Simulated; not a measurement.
# Mn8Sn8, a composed functional: a self-consistent calculation at fixed positions

Program: an electronic-structure code (development build), plane waves with its own PAW datasets. The cell is a known structure type with other elements put in, at an estimated volume. It was generated, and needn't be a real material.

## Input

Lengths are in Å, energies in eV and positions fractional. Keys for the starting density, mixing and convergence are left out.

```yaml
crystal:
  lattice:
    - [6.063878, 0.0, 0.0]
    - [0.0, 7.549128, 0.0]
    - [0.0, 0.0, 7.913858]
  atoms:
    - { symbol: Mn, position: [0.4539, 0.1115, 0.8673] }
    - { symbol: Mn, position: [0.0461, 0.8885, 0.3673] }
    - { symbol: Mn, position: [0.9539, 0.3885, 0.1327] }
    - { symbol: Mn, position: [0.5461, 0.6115, 0.6327] }
    - { symbol: Mn, position: [0.5461, 0.8885, 0.1327] }
    - { symbol: Mn, position: [0.9539, 0.1115, 0.6327] }
    - { symbol: Mn, position: [0.0461, 0.6115, 0.8673] }
    - { symbol: Mn, position: [0.4539, 0.3885, 0.3673] }
    - { symbol: Sn, position: [0.142, 0.0841, 0.1083] }
    - { symbol: Sn, position: [0.358, 0.9159, 0.6083] }
    - { symbol: Sn, position: [0.642, 0.4159, 0.8917] }
    - { symbol: Sn, position: [0.858, 0.5841, 0.3917] }
    - { symbol: Sn, position: [0.858, 0.9159, 0.8917] }
    - { symbol: Sn, position: [0.642, 0.0841, 0.3917] }
    - { symbol: Sn, position: [0.358, 0.5841, 0.1083] }
    - { symbol: Sn, position: [0.142, 0.4159, 0.6083] }
kpoints:
  mp_grid: { grid: [3, 3, 3], shift: [0.0, 0.5, 0.0] }
magnetization:
  spin_polarized: false
scf:
  occupations: { method: gaussian, width: 0.1554 }
  lower_state_search: "off"
hamiltonian:
  pseudopotentials: { kind: paw }
  xc: { exchange: r2scan, correlation: pbesol }
basis:
  ecutwfc: 500
```

## Result

- Free energy: -79619.5971 eV per cell, -4976.2248 eV per atom (its zero depends on the PAW datasets)
- Energy extrapolated to zero smearing: -79619.4238 eV per cell
- Valence electrons: 232
- k-points at the start of the run: 8
- Spin: not polarised

Electrons near each atom are the smooth valence density's integral over a sphere (radii in Å: Mn 1.40, Sn 1.40). The spheres may overlap, only waves up to 11 Å⁻¹ are summed, and the values aren't ionic charges.

| Atom | Electrons |
|---|---|
| Mn 1 | 14.29 |
| Mn 2 | 14.29 |
| Mn 3 | 14.29 |
| Mn 4 | 14.29 |
| Mn 5 | 14.29 |
| Mn 6 | 14.29 |
| Mn 7 | 14.29 |
| Mn 8 | 14.29 |
| Sn 9 | 12.40 |
| Sn 10 | 12.40 |
| Sn 11 | 12.40 |
| Sn 12 | 12.40 |
| Sn 13 | 12.40 |
| Sn 14 | 12.40 |
| Sn 15 | 12.40 |
| Sn 16 | 12.40 |

Long-wave Fourier components of the smooth valence density, as its integral over the cell times exp(-iG·r), in electrons:

| h k l | d, Å | Re | Im |
|---|---|---|---|
| 1 1 1 | 4.059 | -13.7 | 0.00 |
| 1 1 -1 | 4.059 | -13.7 | 0.00 |
| 1 -1 1 | 4.059 | -13.7 | 0.00 |
| 1 -1 -1 | 4.059 | -13.7 | 0.00 |
| 0 0 2 | 3.957 | 7.67 | 0.00 |
| 0 2 0 | 3.775 | 54.2 | 0.00 |
| 0 2 1 | 3.407 | 25.5 | 0.00 |
| 0 2 -1 | 3.407 | -25.5 | 0.00 |
| 1 0 2 | 3.314 | -29.1 | 0.00 |
| 1 0 -2 | 3.314 | 29.1 | 0.00 |
| 1 1 2 | 3.034 | -71.9 | 0.00 |
| 1 1 -2 | 3.034 | 71.9 | 0.00 |
| 1 -1 2 | 3.034 | 71.9 | 0.00 |
| 1 -1 -2 | 3.034 | -71.9 | 0.00 |

This state isn't known to be the ground state.
